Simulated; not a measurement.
# CAl, PBE: a self-consistent calculation at fixed positions

Program: an electronic-structure code (development build), plane waves with its own PAW datasets. The system is an isolated atom, molecule or cluster in a periodic box.

## Input

Lengths are in Å, energies in eV and positions fractional. Keys for the starting density, mixing and convergence are left out.

```yaml
crystal:
  lattice:
    - [8.180343, 0.0, 0.0]
    - [0.0, 6.337064, 0.0]
    - [0.0, 0.0, 7.958709]
  atoms:
    - { symbol: C, position: [0.766174, 0.795661, 0.368564] }
    - { symbol: Al, position: [0.727295, 0.702415, 0.632588] }
kpoints:
  mp_grid: { grid: [1, 1, 1], shift: [0.0, 0.0, 0.0] }
magnetization:
  spin_polarized: false
scf:
  occupations: { method: fermi_dirac }
  lower_state_search: "off"
hamiltonian:
  pseudopotentials: { kind: paw }
  xc: pbe
basis:
  ecutwfc: 420
```

## Result

- Free energy: -779.4978 eV per cell, -389.7489 eV per atom (its zero depends on the PAW datasets)
- Energy extrapolated to zero smearing: -779.2930 eV per cell
- Valence electrons: 7
- k-points at the start of the run: 1
- Spin: not polarised

Electrons near each atom are the smooth valence density's integral over a sphere (radii in Å: C 1.06, Al 1.40). The spheres may overlap, only waves up to 11 Å⁻¹ are summed, and the values aren't ionic charges.

| Atom | Electrons |
|---|---|
| C 1 | 3.06 |
| Al 2 | 1.66 |

Long-wave Fourier components of the smooth valence density, as its integral over the cell times exp(-iG·r), in electrons:

| h k l | d, Å | Re | Im |
|---|---|---|---|
| 1 0 0 | 8.180 | 0.08 | 6.00 |
| 0 0 1 | 7.959 | -3.94 | -1.26 |
| 0 1 0 | 6.337 | 0.48 | 5.29 |
| 1 0 1 | 5.704 | 1.22 | -3.88 |
| 1 0 -1 | 5.704 | -1.40 | -2.97 |
| 1 1 0 | 5.010 | -4.43 | 0.60 |
| 1 -1 0 | 5.010 | 4.76 | 0.38 |
| 0 1 1 | 4.957 | 0.93 | -4.11 |
| 0 1 -1 | 4.957 | -1.66 | -2.01 |
| 1 1 1 | 4.240 | 3.85 | 0.81 |
| 1 1 -1 | 4.240 | 1.35 | -1.73 |
| 1 -1 1 | 4.240 | -2.20 | -1.57 |
| 1 -1 -1 | 4.240 | -3.34 | 1.05 |
| 2 0 0 | 4.090 | -3.95 | 0.26 |

This state isn't known to be the ground state.
